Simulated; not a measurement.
# Cd2C2Se6, r2SCAN: a self-consistent calculation at fixed positions

Program: an electronic-structure code (development build), plane waves with its own PAW datasets. The cell is a known structure type with other elements put in, at an estimated volume. It was generated, and needn't be a real material.

## Input

Lengths are in Å, energies in eV and positions fractional. Keys for the starting density, mixing and convergence are left out.

```yaml
crystal:
  lattice:
    - [3.192969, 5.530382, 0.0]
    - [-3.192969, 5.530382, 0.0]
    - [-3.192969, 1.843457, 6.665702]
  atoms:
    - { symbol: Cd, position: [0.3291, 0.3418, 0.9873] }
    - { symbol: Cd, position: [0.67128, 0.65744, 0.01394] }
    - { symbol: C, position: [0.0567, 0.8866, 0.17] }
    - { symbol: C, position: [0.9424, 0.1152, 0.8271] }
    - { symbol: Se, position: [0.7651, 0.1362, 0.2603] }
    - { symbol: Se, position: [0.0987, 0.5048, 0.2603] }
    - { symbol: Se, position: [0.3965, 0.8384, 0.2603] }
    - { symbol: Se, position: [0.2303, 0.8648, 0.7413] }
    - { symbol: Se, position: [0.9049, 0.489, 0.7413] }
    - { symbol: Se, position: [0.6061, 0.1636, 0.7413] }
kpoints:
  mp_grid: { grid: [4, 4, 3], shift: [0.0, 0.0, 0.5] }
magnetization:
  spin_polarized: false
scf:
  occupations: { method: fermi_dirac }
  lower_state_search: "off"
hamiltonian:
  pseudopotentials: { kind: paw }
  xc: r2scan
basis:
  ecutwfc: 500
```

## Result

- Free energy: -49904.9027 eV per cell, -4990.4903 eV per atom (its zero depends on the PAW datasets)
- Energy extrapolated to zero smearing: -49904.7841 eV per cell
- Valence electrons: 144
- k-points at the start of the run: 26
- Spin: not polarised

Electrons near each atom are the smooth valence density's integral over a sphere (radii in Å: Cd 1.40, C 1.06, Se 1.40). The spheres may overlap, only waves up to 11 Å⁻¹ are summed, and the values aren't ionic charges.

| Atom | Electrons |
|---|---|
| Cd 1 | 18.67 |
| Cd 2 | 18.66 |
| C 3 | 3.40 |
| C 4 | 3.44 |
| Se 5 | 14.92 |
| Se 6 | 14.92 |
| Se 7 | 14.92 |
| Se 8 | 14.94 |
| Se 9 | 14.94 |
| Se 10 | 14.94 |

Long-wave Fourier components of the smooth valence density, as its integral over the cell times exp(-iG·r), in electrons:

| h k l | d, Å | Re | Im |
|---|---|---|---|
| 0 0 1 | 6.666 | 34.2 | -0.09 |
| 0 1 1 | 5.330 | -6.46 | 0.01 |
| 1 0 0 | 5.330 | -6.47 | 0.00 |
| 1 1 0 | 5.330 | -6.47 | 0.00 |
| 0 1 0 | 4.839 | -8.76 | -0.74 |
| 1 0 -1 | 4.839 | -8.77 | -0.75 |
| 1 1 1 | 4.839 | -8.77 | 0.75 |
| 1 1 -1 | 3.709 | -16.2 | -0.73 |
| 0 1 2 | 3.709 | -16.2 | 0.73 |
| 1 0 1 | 3.709 | -16.2 | 0.73 |
| 0 0 2 | 3.333 | -42.9 | 0.42 |
| 0 1 -1 | 3.241 | -21.9 | -0.04 |
| 1 0 -2 | 3.241 | -22.0 | -0.05 |
| 1 1 2 | 3.241 | -22.0 | 0.05 |

This state isn't known to be the ground state.
